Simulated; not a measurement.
# I2Tm2O2, a composed functional: a self-consistent calculation at fixed positions

Program: an electronic-structure code (development build), plane waves with its own PAW datasets. The cell matches entry 2310429 of the Crystallography Open Database, at 0.982 times its volume per atom.

## Input

Lengths are in Å, energies in eV and positions fractional. Keys for the starting density, mixing and convergence are left out.

```yaml
crystal:
  lattice:
    - [3.86340533, 0.0, 0.0]
    - [0.0, 3.86340533, 0.0]
    - [0.0, 0.0, 9.11036101]
  atoms:
    - { symbol: I, position: [0.0, 0.5, 0.68], spin: 0.0 }
    - { symbol: I, position: [0.5, 0.0, 0.32], spin: 0.0 }
    - { symbol: Tm, position: [0.0, 0.5, 0.125], spin: 2.0 }
    - { symbol: Tm, position: [0.5, 0.0, 0.875], spin: -2.0 }
    - { symbol: O, position: [0.0, 0.0, 0.0], spin: 0.0 }
    - { symbol: O, position: [0.5, 0.5, 0.0], spin: 0.0 }
kpoints:
  mp_grid: { grid: [5, 5, 2], shift: [0, 0, 0] }
magnetization:
  spin_polarized: true
scf:
  occupations: { method: fermi_dirac }
hamiltonian:
  pseudopotentials: { kind: paw }
  xc: { preset: r2scan0, exx: 0.256 }
basis:
  ecutwfc: 500
```

## Result

- Free energy: -42041.4671 eV per cell, -7006.9112 eV per atom (its zero depends on the PAW datasets)
- Energy extrapolated to zero smearing: -42041.4671 eV per cell
- Valence electrons: 92
- k-points at the start of the run: 12
- Spin: collinear
- Total spin moment of the cell: about 0.0 μB

Electrons near each atom are the smooth valence density's integral over a sphere (radii in Å: I 1.40, Tm 1.40, O 0.95). The spheres may overlap, only waves up to 11 Å⁻¹ are summed, and the values aren't ionic charges. The spin moments are the program's own, from other spheres that don't overlap.

| Atom | Electrons | Spin moment, μB |
|---|---|---|
| I 1 | 15.18 | 0.00 |
| I 2 | 15.18 | 0.00 |
| Tm 3 | 20.75 | 1.99 |
| Tm 4 | 20.75 | -1.99 |
| O 5 | 5.82 | 0.00 |
| O 6 | 5.82 | 0.00 |

Long-wave Fourier components of the smooth valence density, as its integral over the cell times exp(-iG·r), in electrons:

| h k l | d, Å | Re | Im |
|---|---|---|---|
| 0 0 1 | 9.110 | 28.8 | 0.00 |
| 0 0 2 | 4.555 | -5.92 | 0.00 |
| 0 1 1 | 3.557 | 0.01 | 2.96 |
| 0 1 -1 | 3.557 | -0.01 | -2.96 |
| 1 0 1 | 3.557 | 0.00 | -2.96 |
| 1 0 -1 | 3.557 | 0.00 | 2.96 |
| 0 0 3 | 3.037 | 6.84 | 0.00 |
| 0 1 2 | 2.946 | 0.00 | 46.2 |
| 0 1 -2 | 2.946 | 0.00 | -46.2 |
| 1 0 2 | 2.946 | 0.00 | -46.2 |
| 1 0 -2 | 2.946 | 0.00 | 46.2 |
| 1 1 0 | 2.732 | -39.3 | 0.00 |
| 1 -1 0 | 2.732 | -39.3 | 0.00 |
| 1 1 1 | 2.617 | -4.33 | -0.01 |

This state isn't known to be the ground state. A hybrid can settle in a wrong state on a partly filled d or f shell, so these values are doubtful.
